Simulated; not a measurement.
# SrIrO3, PBEsol +U with spin-orbit coupling: a self-consistent calculation at fixed positions

Program: an electronic-structure code (development build), plane waves with its own PAW datasets. The cell is a known structure type with other elements put in, at an estimated volume. It was generated, and needn't be a real material.

## Input

Lengths are in Å, energies in eV and positions fractional. Keys for the starting density, mixing and convergence are left out.

```yaml
crystal:
  lattice:
    - [3.964818, 0.0, 0.0]
    - [0.0, 3.964818, 0.0]
    - [0.0, 0.0, 3.964818]
  atoms:
    - { symbol: Sr, position: [0.5, 0.5, 0.5] }
    - { symbol: Ir, position: [0.0, 0.0, 0.0], spin: 1, spin_axis: [0.25308, 0.68097, 0.68719] }
    - { symbol: O, position: [0.0, 0.5, 0.0] }
    - { symbol: O, position: [0.5, 0.0, 0.0] }
    - { symbol: O, position: [0.0, 0.0, 0.5] }
kpoints:
  mp_grid: { grid: [5, 5, 5], shift: [0.5, 0.5, 0.5] }
magnetization:
  noncollinear: true
  spin_orbit: true
scf:
  occupations: { method: fermi_dirac }
hamiltonian:
  pseudopotentials: { kind: paw_fr }
  xc: pbesol
  hubbard:
    projectors: all-electron-ortho-atomic
    sites: [{ species: Ir, l: d, u_eff: 3.46 }]
basis:
  ecutwfc: 420
```

## Result

- Free energy: -17003.5987 eV per cell, -3400.7197 eV per atom (its zero depends on the PAW datasets)
- Energy extrapolated to zero smearing: -17003.5674 eV per cell
- Valence electrons: 45
- k-points at the start of the run: 63
- Spin: spinor wavefunctions, with every site's spin moment under 0.01 μB

Electrons near each atom are the smooth valence density's integral over a sphere (radii in Å: Sr 1.40, Ir 1.40, O 0.95). The spheres may overlap, only waves up to 11 Å⁻¹ are summed, and the values aren't ionic charges.

| Atom | Electrons |
|---|---|
| Sr 1 | 8.02 |
| Ir 2 | 16.58 |
| O 3 | 5.73 |
| O 4 | 5.73 |
| O 5 | 5.73 |

Eigenvalues of the Hubbard occupation matrices (spin and orbital together):

- Ir 2 5d: 0.40 0.40 0.40 0.40 0.77 0.78 0.98 0.98 0.98 0.98

Long-wave Fourier components of the smooth valence density, as its integral over the cell times exp(-iG·r), in electrons:

| h k l | d, Å | Re | Im |
|---|---|---|---|
| 0 0 1 | 3.965 | 11.1 | 0.00 |
| 0 1 0 | 3.965 | 11.1 | 0.00 |
| 1 0 0 | 3.965 | 11.1 | 0.00 |
| 0 1 1 | 2.804 | 9.07 | 0.00 |
| 0 1 -1 | 2.804 | 9.07 | 0.00 |
| 1 0 1 | 2.804 | 9.07 | 0.00 |
| 1 0 -1 | 2.804 | 9.07 | 0.00 |
| 1 1 0 | 2.804 | 9.07 | 0.00 |
| 1 -1 0 | 2.804 | 9.07 | 0.00 |
| 1 1 1 | 2.289 | -6.60 | 0.00 |
| 1 1 -1 | 2.289 | -6.60 | 0.00 |
| 1 -1 1 | 2.289 | -6.60 | 0.00 |
| 1 -1 -1 | 2.289 | -6.60 | 0.00 |
| 0 0 2 | 1.982 | 16.6 | 0.00 |

This state isn't known to be the ground state.
